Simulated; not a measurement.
# S4Cl4Hg6, a composed functional: a self-consistent calculation at fixed positions

Program: an electronic-structure code (development build), plane waves with its own PAW datasets. The cell is a slab in vacuum. It was generated, and needn't be a real material.

## Input

Lengths are in Å, energies in eV and positions fractional. Keys for the starting density, mixing and convergence are left out.

```yaml
crystal:
  lattice:
    - [7.753099, 0.0, 0.0]
    - [-2.897656, 7.22397, 0.0]
    - [0.0, 0.0, 22.43228907]
  atoms:
    - { symbol: S, position: [0.218795, 0.348378, 0.47974457] }
    - { symbol: S, position: [0.406917, 0.069151, 0.6088606] }
    - { symbol: S, position: [0.679968, 0.772154, 0.47099712] }
    - { symbol: S, position: [0.968545, 0.591313, 0.59653495] }
    - { symbol: Cl, position: [0.462011, 0.593733, 0.62108192] }
    - { symbol: Cl, position: [0.911334, 0.064008, 0.61245578] }
    - { symbol: Cl, position: [0.703578, 0.280379, 0.46213684] }
    - { symbol: Cl, position: [0.207184, 0.840783, 0.45965291] }
    - { symbol: Hg, position: [0.973727, 0.03521, 0.48621371] }
    - { symbol: Hg, position: [0.660986, 0.36793, 0.59217912] }
    - { symbol: Hg, position: [0.3874, 0.249706, 0.3949384] }
    - { symbol: Hg, position: [0.506374, 0.884459, 0.53490185] }
    - { symbol: Hg, position: [0.047177, 0.46452, 0.40964365] }
    - { symbol: Hg, position: [0.591295, 0.915717, 0.37891808] }
kpoints:
  mp_grid: { grid: [3, 3, 1], shift: [0.0, 0.0, 0.0] }
magnetization:
  spin_polarized: false
scf:
  occupations: { method: fermi_dirac }
  lower_state_search: "off"
hamiltonian:
  pseudopotentials: { kind: paw }
  xc: { exchange: { slater: 0.6, b88: 0.4 }, correlation: pbesol }
efield:
  axis: 3
  dipole_correction: true
  amplitude: 0.032
basis:
  ecutwfc: 420
```

## Result

- Free energy: -89398.1296 eV per cell, -6385.5807 eV per atom (its zero depends on the PAW datasets)
- Energy extrapolated to zero smearing: -89397.8924 eV per cell
- Valence electrons: 172
- k-points at the start of the run: 5
- Spin: not polarised

Electrons near each atom are the smooth valence density's integral over a sphere (radii in Å: S 1.32, Cl 1.28, Hg 1.40). The spheres may overlap, only waves up to 11 Å⁻¹ are summed, and the values aren't ionic charges.

| Atom | Electrons |
|---|---|
| S 1 | 5.12 |
| S 2 | 5.03 |
| S 3 | 5.24 |
| S 4 | 4.90 |
| Cl 5 | 6.01 |
| Cl 6 | 5.97 |
| Cl 7 | 6.08 |
| Cl 8 | 6.09 |
| Hg 9 | 18.52 |
| Hg 10 | 18.55 |
| Hg 11 | 18.42 |
| Hg 12 | 18.57 |
| Hg 13 | 18.44 |
| Hg 14 | 18.45 |

Long-wave Fourier components of the smooth valence density, as its integral over the cell times exp(-iG·r), in electrons:

| h k l | d, Å | Re | Im |
|---|---|---|---|
| 0 0 1 | 22.432 | -147 | -11.7 |
| 0 0 2 | 11.216 | 84.8 | 18.3 |
| 0 0 3 | 7.477 | -14.9 | -17.6 |
| 0 1 0 | 7.224 | 18.0 | -16.6 |
| 1 0 0 | 7.196 | -23.0 | 11.4 |
| 0 1 1 | 6.876 | -20.9 | 6.82 |
| 0 1 -1 | 6.876 | -14.2 | 19.4 |
| 1 0 1 | 6.852 | 4.67 | -10.7 |
| 1 0 -1 | 6.852 | 27.3 | -8.21 |
| 1 -1 0 | 6.435 | -13.4 | 13.9 |
| 1 -1 1 | 6.185 | 22.6 | -10.0 |
| 1 -1 -1 | 6.185 | -1.26 | -15.1 |
| 0 1 2 | 6.073 | 23.6 | 3.74 |
| 0 1 -2 | 6.073 | 10.8 | -11.4 |

This state isn't known to be the ground state.
